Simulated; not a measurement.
# K2TeSe3Nb2, r2SCAN: a self-consistent calculation at fixed positions

Program: an electronic-structure code (development build), plane waves with its own PAW datasets. The cell is a crystal's, with a point defect. It was generated, and needn't be a real material.

## Input

Lengths are in Å, energies in eV and positions fractional. Keys for the starting density, mixing and convergence are left out.

```yaml
crystal:
  lattice:
    - [3.421259, 0.022005, 0.021126]
    - [-1.691573, 2.969732, 0.001727]
    - [0.103446, 0.06949, 16.93814]
  atoms:
    - { symbol: K, position: [0.007308, 0.99954, 0.001703] }
    - { symbol: K, position: [0.001853, 0.002062, 0.500426] }
    - { symbol: Te, position: [0.330002, 0.672146, 0.152755] }
    - { symbol: Se, position: [0.667159, 0.334266, 0.65355] }
    - { symbol: Se, position: [0.340347, 0.654707, 0.346321] }
    - { symbol: Se, position: [0.672884, 0.355683, 0.847891] }
    - { symbol: Nb, position: [0.996603, 0.990174, 0.247595] }
    - { symbol: Nb, position: [0.999091, 0.016747, 0.752294] }
kpoints:
  mp_grid: { grid: [6, 6, 1], shift: [0.0, 0.5, 0.0] }
magnetization:
  spin_polarized: false
scf:
  occupations: { method: gaussian, width: 0.0348 }
  lower_state_search: "off"
hamiltonian:
  pseudopotentials: { kind: paw }
  xc: r2scan
basis:
  ecutwfc: 500
```

## Result

- Free energy: -35648.2732 eV per cell, -4456.0342 eV per atom (its zero depends on the PAW datasets)
- Energy extrapolated to zero smearing: -35648.2732 eV per cell
- Valence electrons: 108
- k-points at the start of the run: 18
- Spin: not polarised

Electrons near each atom are the smooth valence density's integral over a sphere (radii in Å: K 1.40, Te 1.40, Se 1.40, Nb 1.40). The spheres may overlap, only waves up to 11 Å⁻¹ are summed, and the values aren't ionic charges.

| Atom | Electrons |
|---|---|
| K 1 | 7.93 |
| K 2 | 7.89 |
| Te 3 | 14.65 |
| Se 4 | 15.29 |
| Se 5 | 15.28 |
| Se 6 | 15.32 |
| Nb 7 | 11.76 |
| Nb 8 | 11.50 |

Long-wave Fourier components of the smooth valence density, as its integral over the cell times exp(-iG·r), in electrons:

| h k l | d, Å | Re | Im |
|---|---|---|---|
| 0 0 1 | 16.937 | 0.52 | -0.03 |
| 0 0 2 | 8.468 | -28.3 | 0.13 |
| 0 0 3 | 5.646 | -0.07 | 0.25 |
| 0 0 4 | 4.234 | -8.22 | -0.84 |
| 0 0 5 | 3.387 | 0.23 | -1.67 |
| 1 0 0 | 2.983 | 2.68 | 1.54 |
| 0 1 0 | 2.981 | 0.74 | -1.01 |
| 1 -1 0 | 2.951 | 4.08 | -1.27 |
| 1 0 1 | 2.946 | -28.4 | 0.32 |
| 0 1 1 | 2.939 | 30.1 | -1.34 |
| 0 1 -1 | 2.931 | -29.2 | 1.58 |
| 1 0 -1 | 2.931 | 30.5 | 0.69 |
| 1 -1 1 | 2.910 | 29.2 | -2.28 |
| 1 -1 -1 | 2.904 | -28.7 | -1.24 |

This state isn't known to be the ground state.
